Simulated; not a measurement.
# Si4Dy2, PBE: a self-consistent calculation at fixed positions

Program: an electronic-structure code (development build), plane waves with its own PAW datasets. The cell matches entry 1529989 of the Crystallography Open Database, at 1.012 times its volume per atom.

## Input

Lengths are in Å, energies in eV and positions fractional. Keys for the starting density, mixing and convergence are left out.

```yaml
crystal:
  lattice:
    - [7.68960973, 0.0, 0.0]
    - [-1.92240243, 3.3297014, 0.0]
    - [0.0, 0.0, 4.12588721]
  atoms:
    - { symbol: Si, position: [0.16665, 0.6667, 0.5] }
    - { symbol: Si, position: [0.66665, 0.6667, 0.5] }
    - { symbol: Si, position: [0.3333, 0.3333, 0.5] }
    - { symbol: Si, position: [0.8333, 0.3333, 0.5] }
    - { symbol: Dy, position: [0.0, 0.0, 0.0], spin: 5, spin_axis: [0.0, 0.0, 1.0] }
    - { symbol: Dy, position: [0.5, 0.0, 0.0], spin: -5, spin_axis: [0.0, 0.0, 1.0] }
kpoints:
  mp_grid: { grid: [3, 5, 4], shift: [0.0, 0.0, 0.5] }
magnetization:
  noncollinear: true
  spin_orbit: false
scf:
  occupations: { method: fermi_dirac }
hamiltonian:
  pseudopotentials: { kind: paw }
  xc: pbe
basis:
  ecutwfc: 420
```

## Result

- Free energy: -23756.9150 eV per cell, -3959.4858 eV per atom (its zero depends on the PAW datasets)
- Energy extrapolated to zero smearing: -23756.7716 eV per cell
- Valence electrons: 56
- k-points at the start of the run: 16
- Spin: spinor wavefunctions
- Total spin moment of the cell: about (0.0, 0.0, 0.0) μB

Electrons near each atom are the smooth valence density's integral over a sphere (radii in Å: Si 1.40, Dy 1.40). The spheres may overlap, only waves up to 11 Å⁻¹ are summed, and the values aren't ionic charges. The spin moments are the program's own, under a smooth weight round each atom that overlaps its neighbours', so an atom can show some of a neighbour's spin and they needn't add up to the total.

| Atom | Electrons | Spin moment (x, y, z), μB |
|---|---|---|
| Si 1 | 3.93 | 0.00, 0.00, -0.01 |
| Si 2 | 3.93 | 0.00, 0.00, 0.01 |
| Si 3 | 3.93 | 0.00, 0.00, 0.01 |
| Si 4 | 3.93 | 0.00, 0.00, -0.01 |
| Dy 5 | 17.95 | 0.00, 0.00, 4.49 |
| Dy 6 | 17.95 | 0.00, 0.00, -4.49 |

Long-wave Fourier components of the smooth valence density, as the integral over the cell of the density times exp(-iG·r), in electrons:

| h k l | d, Å | Re | Im |
|---|---|---|---|
| 0 0 1 | 4.126 | 22.2 | 0.00 |
| 0 1 0 | 3.330 | 24.1 | 0.00 |
| 2 0 0 | 3.330 | 24.1 | 0.00 |
| 2 -1 0 | 3.330 | 24.1 | 0.00 |
| 0 1 1 | 2.591 | 23.7 | 0.00 |
| 0 1 -1 | 2.591 | 23.7 | 0.00 |
| 2 0 1 | 2.591 | 23.7 | 0.00 |
| 2 0 -1 | 2.591 | 23.7 | 0.00 |
| 2 -1 1 | 2.591 | 23.7 | 0.00 |
| 2 -1 -1 | 2.591 | 23.7 | 0.00 |
| 0 0 2 | 2.063 | 18.1 | 0.00 |
| 2 1 0 | 1.922 | 16.2 | 0.00 |
| 2 -2 0 | 1.922 | 16.2 | 0.00 |
| 4 -1 0 | 1.922 | 16.1 | 0.00 |

A later search on this cell and these settings reached a state 1.7 meV per atom lower, so the state above isn't the ground state. An open f shell has many self-consistent states, and a run often ends in a higher one.
